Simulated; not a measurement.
# Cu4Nd2, PBE: a self-consistent calculation at fixed positions

Program: an electronic-structure code (development build), plane waves with its own PAW datasets. The cell is a known structure type with other elements put in, then strained and with its atoms displaced. It was generated, and needn't be a real material.

## Input

Lengths are in Å, energies in eV and positions fractional. Keys for the starting density, mixing and convergence are left out.

```yaml
crystal:
  lattice:
    - [-2.160432, 3.45212, 3.637615]
    - [4.321108, -0.00271, 0.002701]
    - [2.156098, 3.444605, -3.633081]
  atoms:
    - { symbol: Cu, position: [0.200343, 0.124753, 0.924502] }
    - { symbol: Cu, position: [0.598703, 0.153132, 0.287601] }
    - { symbol: Cu, position: [0.791699, 0.841496, 0.104253] }
    - { symbol: Cu, position: [0.386805, 0.811923, 0.700634] }
    - { symbol: Nd, position: [0.810295, 0.537434, 0.713876] }
    - { symbol: Nd, position: [0.187566, 0.463291, 0.258437] }
kpoints:
  mp_grid: { grid: [4, 5, 4], shift: [0.5, 0.0, 0.5] }
magnetization:
  spin_polarized: false
scf:
  occupations: { method: fermi_dirac }
  lower_state_search: "off"
hamiltonian:
  pseudopotentials: { kind: paw }
  xc: pbe
basis:
  ecutwfc: 420
```

## Result

- Free energy: -41160.3886 eV per cell, -6860.0648 eV per atom (its zero depends on the PAW datasets)
- Energy extrapolated to zero smearing: -41159.8149 eV per cell
- Valence electrons: 104
- k-points at the start of the run: 40
- Spin: not polarised

Electrons near each atom are the smooth valence density's integral over a sphere (radii in Å: Cu 1.40, Nd 1.40). The spheres may overlap, only waves up to 11 Å⁻¹ are summed, and the values aren't ionic charges.

| Atom | Electrons |
|---|---|
| Cu 1 | 18.77 |
| Cu 2 | 18.68 |
| Cu 3 | 18.75 |
| Cu 4 | 18.62 |
| Nd 5 | 11.58 |
| Nd 6 | 11.65 |

Long-wave Fourier components of the smooth valence density, as its integral over the cell times exp(-iG·r), in electrons:

| h k l | d, Å | Re | Im |
|---|---|---|---|
| 1 0 0 | 5.008 | -9.47 | -0.94 |
| 0 0 1 | 5.001 | 16.8 | -3.22 |
| 0 1 0 | 3.717 | 18.9 | 3.83 |
| 1 -1 -1 | 3.713 | 22.3 | -0.61 |
| 1 -1 0 | 3.664 | -2.41 | -0.52 |
| 0 1 1 | 3.660 | -2.07 | -4.16 |
| 1 0 -1 | 3.637 | -6.60 | -2.23 |
| 1 0 1 | 3.448 | 33.3 | -0.87 |
| 1 1 0 | 2.582 | -16.8 | -1.33 |
| 0 1 -1 | 2.582 | 26.1 | 1.68 |
| 2 -1 -1 | 2.581 | -23.6 | -0.09 |
| 1 -1 -2 | 2.577 | 21.0 | -2.73 |
| 2 -1 0 | 2.529 | 31.7 | -0.18 |
| 1 -1 1 | 2.529 | 32.5 | -3.41 |

This state isn't known to be the ground state.
